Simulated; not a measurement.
# TmSi2Ni2, PBE: a self-consistent calculation at fixed positions

Program: an electronic-structure code (development build), plane waves with its own PAW datasets. The cell is a known structure type with other elements put in, then strained and with its atoms displaced. It was generated, and needn't be a real material.

## Input

Lengths are in Å, energies in eV and positions fractional. Keys for the starting density, mixing and convergence are left out.

```yaml
crystal:
  lattice:
    - [0.015105, 3.988448, -0.130334]
    - [4.231717, 0.015105, 0.119691]
    - [1.983795, 2.153808, -4.66359]
  atoms:
    - { symbol: Tm, position: [0.98964, 0.031078, 0.0186] }
    - { symbol: Si, position: [0.40119, 0.399219, 0.213203] }
    - { symbol: Si, position: [0.592458, 0.604868, 0.73076] }
    - { symbol: Ni, position: [0.714099, 0.254907, 0.495366] }
    - { symbol: Ni, position: [0.228897, 0.811801, 0.491284] }
kpoints:
  mp_grid: { grid: [5, 5, 4], shift: [0.5, 0.5, 0.0] }
magnetization:
  spin_polarized: true
scf:
  occupations: { method: cold, width: 0.1578 }
hamiltonian:
  pseudopotentials: { kind: paw }
  xc: pbe
basis:
  ecutwfc: 420
```

## Result

- Free energy: -25865.5800 eV per cell, -5173.1160 eV per atom (its zero depends on the PAW datasets)
- Energy extrapolated to zero smearing: -25865.5667 eV per cell
- Valence electrons: 67
- k-points at the start of the run: 51
- Spin: collinear
- Total spin moment of the cell: about 1.5 μB

Electrons near each atom are the smooth valence density's integral over a sphere (radii in Å: Tm 1.40, Si 1.40, Ni 1.38). The spheres may overlap, only waves up to 11 Å⁻¹ are summed, and the values aren't ionic charges. The spin moments are the program's own, from other spheres that don't overlap.

| Atom | Electrons | Spin moment, μB |
|---|---|---|
| Tm 1 | 20.84 | 1.46 |
| Si 2 | 3.66 | 0.00 |
| Si 3 | 3.78 | 0.00 |
| Ni 4 | 17.87 | 0.01 |
| Ni 5 | 17.83 | 0.01 |

Long-wave Fourier components of the smooth valence density, as the integral over the cell of the density times exp(-iG·r), in electrons:

| h k l | d, Å | Re | Im |
|---|---|---|---|
| 0 0 1 | 4.645 | -12.5 | -3.52 |
| 0 1 0 | 3.935 | 19.8 | -4.60 |
| 0 1 1 | 3.764 | 9.59 | -5.01 |
| 1 0 1 | 3.750 | 16.4 | -1.13 |
| 1 0 0 | 3.576 | 13.1 | 0.82 |
| 1 1 1 | 2.913 | -9.44 | -3.71 |
| 1 -1 0 | 2.883 | -7.78 | -6.09 |
| 0 1 -1 | 2.571 | 10.2 | -0.03 |
| 1 -1 1 | 2.552 | 36.4 | 12.4 |
| 1 0 2 | 2.526 | 14.1 | -2.21 |
| 1 1 2 | 2.476 | 36.7 | -3.74 |
| 1 1 0 | 2.459 | 37.7 | -2.51 |
| 0 1 2 | 2.431 | 16.6 | -5.90 |
| 1 0 -1 | 2.370 | 14.9 | 2.55 |

This state isn't known to be the ground state. An open f shell has many self-consistent states, and a run often ends in a higher one.
